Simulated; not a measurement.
# Eu4Ga4Ge4, a composed functional +U: a self-consistent calculation at fixed positions

Program: an electronic-structure code (development build), plane waves with its own PAW datasets. The cell is disordered. It was generated, and needn't be a real material.

## Input

Lengths are in Å, energies in eV and positions fractional. Keys for the starting density, mixing and convergence are left out.

```yaml
crystal:
  lattice:
    - [6.733487, 0.8317, -1.867128]
    - [0.607242, 7.016231, -0.464997]
    - [0.756634, -0.506417, 5.915521]
  atoms:
    - { symbol: Eu, position: [0.769092, 0.642999, 0.08998] }
    - { symbol: Eu, position: [0.24726, 0.274751, 0.434378] }
    - { symbol: Eu, position: [0.320509, 0.746154, 0.552526] }
    - { symbol: Eu, position: [0.872186, 0.096404, 0.099657] }
    - { symbol: Ga, position: [0.336812, 0.90853, 0.120309] }
    - { symbol: Ga, position: [0.153862, 0.259991, 0.901323] }
    - { symbol: Ga, position: [0.940937, 0.625203, 0.579729] }
    - { symbol: Ga, position: [0.593366, 0.352068, 0.76382] }
    - { symbol: Ge, position: [0.917872, 0.991905, 0.576571] }
    - { symbol: Ge, position: [0.605959, 0.40635, 0.359846] }
    - { symbol: Ge, position: [0.486906, 0.055808, 0.848367] }
    - { symbol: Ge, position: [0.242766, 0.589319, 0.963469] }
kpoints:
  mp_grid: { grid: [3, 3, 3], shift: [0.0, 0.5, 0.0] }
magnetization:
  spin_polarized: false
scf:
  occupations: { method: fermi_dirac, width: 0.0387 }
hamiltonian:
  pseudopotentials: { kind: paw }
  xc: { exchange: { rpw86: 0.5, slater: 0.5 }, correlation: pbe }
  hubbard:
    projectors: all-electron-ortho-atomic
    sites: [{ species: Eu, l: f, u_eff: 3.43 }]
basis:
  ecutwfc: 420
```

## Result

- Free energy: -66599.3465 eV per cell, -5549.9455 eV per atom (its zero depends on the PAW datasets)
- Energy extrapolated to zero smearing: -66599.3178 eV per cell
- Valence electrons: 176
- k-points at the start of the run: 14
- Spin: not polarised

Electrons near each atom are the smooth valence density's integral over a sphere (radii in Å: Eu 1.40, Ga 1.40, Ge 1.40). The spheres may overlap, only waves up to 11 Å⁻¹ are summed, and the values aren't ionic charges.

| Atom | Electrons |
|---|---|
| Eu 1 | 14.68 |
| Eu 2 | 14.73 |
| Eu 3 | 14.75 |
| Eu 4 | 14.75 |
| Ga 5 | 12.11 |
| Ga 6 | 12.08 |
| Ga 7 | 11.94 |
| Ga 8 | 12.10 |
| Ge 9 | 12.79 |
| Ge 10 | 12.88 |
| Ge 11 | 13.10 |
| Ge 12 | 12.88 |

Eigenvalues of the Hubbard occupation matrices (for one spin):

- Eu 1 4f: 0.01 0.01 0.01 0.18 0.99 1.00 1.00
- Eu 2 4f: 0.02 0.03 0.04 0.09 0.99 1.00 1.00
- Eu 3 4f: 0.02 0.03 0.04 0.09 0.99 1.00 1.00
- Eu 4 4f: 0.02 0.02 0.03 0.09 0.99 1.00 1.00

Long-wave Fourier components of the smooth valence density, as its integral over the cell times exp(-iG·r), in electrons:

| h k l | d, Å | Re | Im |
|---|---|---|---|
| 0 1 0 | 6.848 | -2.63 | -7.36 |
| 1 0 0 | 6.814 | -3.43 | -11.5 |
| 0 0 1 | 5.881 | 6.10 | 8.10 |
| 1 1 0 | 5.402 | 8.44 | 2.42 |
| 1 0 -1 | 4.757 | -12.9 | 4.65 |
| 0 1 -1 | 4.724 | 4.96 | -4.42 |
| 1 -1 0 | 4.408 | 3.71 | -8.53 |
| 1 1 -1 | 4.407 | 4.89 | -4.41 |
| 0 1 1 | 4.238 | 12.3 | -1.29 |
| 1 0 1 | 4.199 | 2.86 | -0.52 |
| 1 1 1 | 3.655 | -28.9 | -14.0 |
| 1 -1 -1 | 3.546 | -12.0 | 23.5 |
| 1 -1 1 | 3.509 | -10.6 | 2.11 |
| 0 2 0 | 3.424 | -0.95 | -13.3 |

This state isn't known to be the ground state.
